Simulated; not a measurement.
# ReGd, a composed functional: a self-consistent calculation at fixed positions

Program: an electronic-structure code (development build), plane waves with its own PAW datasets. The cell is a known structure type with other elements put in, at an estimated volume. It was generated, and needn't be a real material.

## Input

Lengths are in Å, energies in eV and positions fractional. Keys for the starting density, mixing and convergence are left out.

```yaml
crystal:
  lattice:
    - [0.0, 2.847123, 2.847123]
    - [2.847123, 0.0, 2.847123]
    - [2.847123, 2.847123, 0.0]
  atoms:
    - { symbol: Re, position: [0.0, 0.0, 0.0] }
    - { symbol: Gd, position: [0.5, 0.5, 0.5] }
kpoints:
  mp_grid: { grid: [3, 3, 3], shift: [0, 0, 0] }
magnetization:
  spin_polarized: false
scf:
  occupations: { method: fermi_dirac }
hamiltonian:
  pseudopotentials: { kind: paw }
  xc: { exchange: pbe, correlation: pbe, exx: { coeff: 0.384 } }
basis:
  ecutwfc: 420
```

## Result

The hybrid ran on the mesh above. Its free energy and density were then corrected to a 6×6×6 mesh, by adding the change that a PBE run showed between the two meshes.

- Free energy: -20184.2337 eV per cell, -10092.1168 eV per atom (its zero depends on the PAW datasets)
- Valence electrons: 33
- Spin: not polarised

Electrons near each atom are the smooth valence density's integral over a sphere (radii in Å: Re 1.40, Gd 1.40). The spheres may overlap, only waves up to 11 Å⁻¹ are summed, and the values aren't ionic charges.

| Atom | Electrons |
|---|---|
| Re 1 | 13.53 |
| Gd 2 | 16.14 |

Long-wave Fourier components of the smooth valence density, as its integral over the cell times exp(-iG·r), in electrons:

| h k l | d, Å | Re | Im |
|---|---|---|---|
| 0 0 1 | 3.288 | -2.36 | 0.00 |
| 0 1 0 | 3.288 | -2.38 | 0.00 |
| 1 0 0 | 3.288 | -2.36 | 0.00 |
| 1 1 1 | 3.288 | -2.38 | 0.00 |
| 0 1 1 | 2.847 | 17.8 | 0.00 |
| 1 0 1 | 2.847 | 17.7 | 0.00 |
| 1 1 0 | 2.847 | 17.8 | 0.00 |
| 0 1 -1 | 2.013 | 11.3 | 0.00 |
| 1 0 -1 | 2.013 | 11.2 | 0.00 |
| 1 1 2 | 2.013 | 11.3 | 0.00 |
| 1 -1 0 | 2.013 | 11.3 | 0.00 |
| 1 2 1 | 2.013 | 11.2 | 0.00 |
| 2 1 1 | 2.013 | 11.3 | 0.00 |
| 0 1 2 | 1.717 | -1.65 | 0.00 |

A later search on this cell and these settings reached a lower state, so the state above isn't the ground state.
